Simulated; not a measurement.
# H2Zn2Ba2Rh2Nb8, PBEsol: a self-consistent calculation at fixed positions

Program: an electronic-structure code (development build), plane waves with its own PAW datasets. The cell is a stack of two films. It was generated, and needn't be a real material.

## Input

Lengths are in Å, energies in eV and positions fractional. Keys for the starting density, mixing and convergence are left out.

```yaml
crystal:
  lattice:
    - [6.068594, -0.168801, 0.191397]
    - [-0.113216, 3.934766, 0.101098]
    - [0.398862, 0.314118, 12.488524]
  atoms:
    - { symbol: H, position: [0.390837, 0.461922, 0.068382] }
    - { symbol: H, position: [0.890856, 0.970401, 0.133984] }
    - { symbol: Zn, position: [0.008914, 0.452099, 0.0607] }
    - { symbol: Zn, position: [0.507152, 0.958685, 0.130138] }
    - { symbol: Ba, position: [0.657899, 0.190684, 0.588548] }
    - { symbol: Ba, position: [0.139578, 0.681666, 0.278732] }
    - { symbol: Rh, position: [0.687765, 0.684029, 0.934496] }
    - { symbol: Rh, position: [0.184669, 0.685559, 0.674249] }
    - { symbol: Nb, position: [0.882632, 0.190043, 0.358511] }
    - { symbol: Nb, position: [0.388296, 0.667975, 0.514697] }
    - { symbol: Nb, position: [0.401062, 0.189359, 0.307737] }
    - { symbol: Nb, position: [0.915213, 0.70236, 0.559595] }
    - { symbol: Nb, position: [0.495185, 0.674501, 0.772236] }
    - { symbol: Nb, position: [0.995582, 0.701471, 0.841584] }
    - { symbol: Nb, position: [0.687385, 0.181177, 0.927407] }
    - { symbol: Nb, position: [0.183896, 0.180008, 0.693709] }
kpoints:
  mp_grid: { grid: [3, 5, 2], shift: [0.0, 0.5, 0.5] }
magnetization:
  spin_polarized: false
scf:
  occupations: { method: fermi_dirac }
  lower_state_search: "off"
hamiltonian:
  pseudopotentials: { kind: paw }
  xc: pbesol
basis:
  ecutwfc: 420
```

## Result

- Free energy: -66924.8257 eV per cell, -4182.8016 eV per atom (its zero depends on the PAW datasets)
- Energy extrapolated to zero smearing: -66924.5771 eV per cell
- Valence electrons: 184
- k-points at the start of the run: 15
- Spin: not polarised

Electrons near each atom are the smooth valence density's integral over a sphere (radii in Å: H 0.66, Zn 1.40, Ba 1.40, Rh 1.40, Nb 1.40). The spheres may overlap, only waves up to 11 Å⁻¹ are summed, and the values aren't ionic charges.

| Atom | Electrons |
|---|---|
| H 1 | 0.50 |
| H 2 | 0.53 |
| Zn 3 | 11.07 |
| Zn 4 | 11.26 |
| Ba 5 | 8.09 |
| Ba 6 | 8.04 |
| Rh 7 | 18.46 |
| Rh 8 | 18.92 |
| Nb 9 | 11.38 |
| Nb 10 | 11.62 |
| Nb 11 | 11.55 |
| Nb 12 | 11.97 |
| Nb 13 | 11.66 |
| Nb 14 | 11.98 |
| Nb 15 | 13.18 |
| Nb 16 | 13.25 |

Long-wave Fourier components of the smooth valence density, as its integral over the cell times exp(-iG·r), in electrons:

| h k l | d, Å | Re | Im |
|---|---|---|---|
| 0 0 1 | 12.456 | -2.54 | 27.3 |
| 0 0 2 | 6.228 | -2.91 | -2.12 |
| 1 0 0 | 6.051 | 1.46 | 0.04 |
| 1 0 1 | 5.589 | -4.54 | 31.1 |
| 1 0 -1 | 5.308 | -7.66 | 20.3 |
| 1 0 2 | 4.490 | -27.2 | 31.2 |
| 1 0 -2 | 4.204 | 24.9 | 35.6 |
| 0 0 3 | 4.152 | 17.3 | 12.8 |
| 0 1 0 | 3.926 | -9.87 | 22.8 |
| 0 1 1 | 3.803 | -30.3 | -13.4 |
| 0 1 -1 | 3.688 | 25.1 | 15.8 |
| 1 0 3 | 3.534 | -7.38 | -15.7 |
| 0 1 2 | 3.404 | -2.86 | 3.47 |
| 1 -1 0 | 3.386 | -23.0 | 3.56 |

This state isn't known to be the ground state.
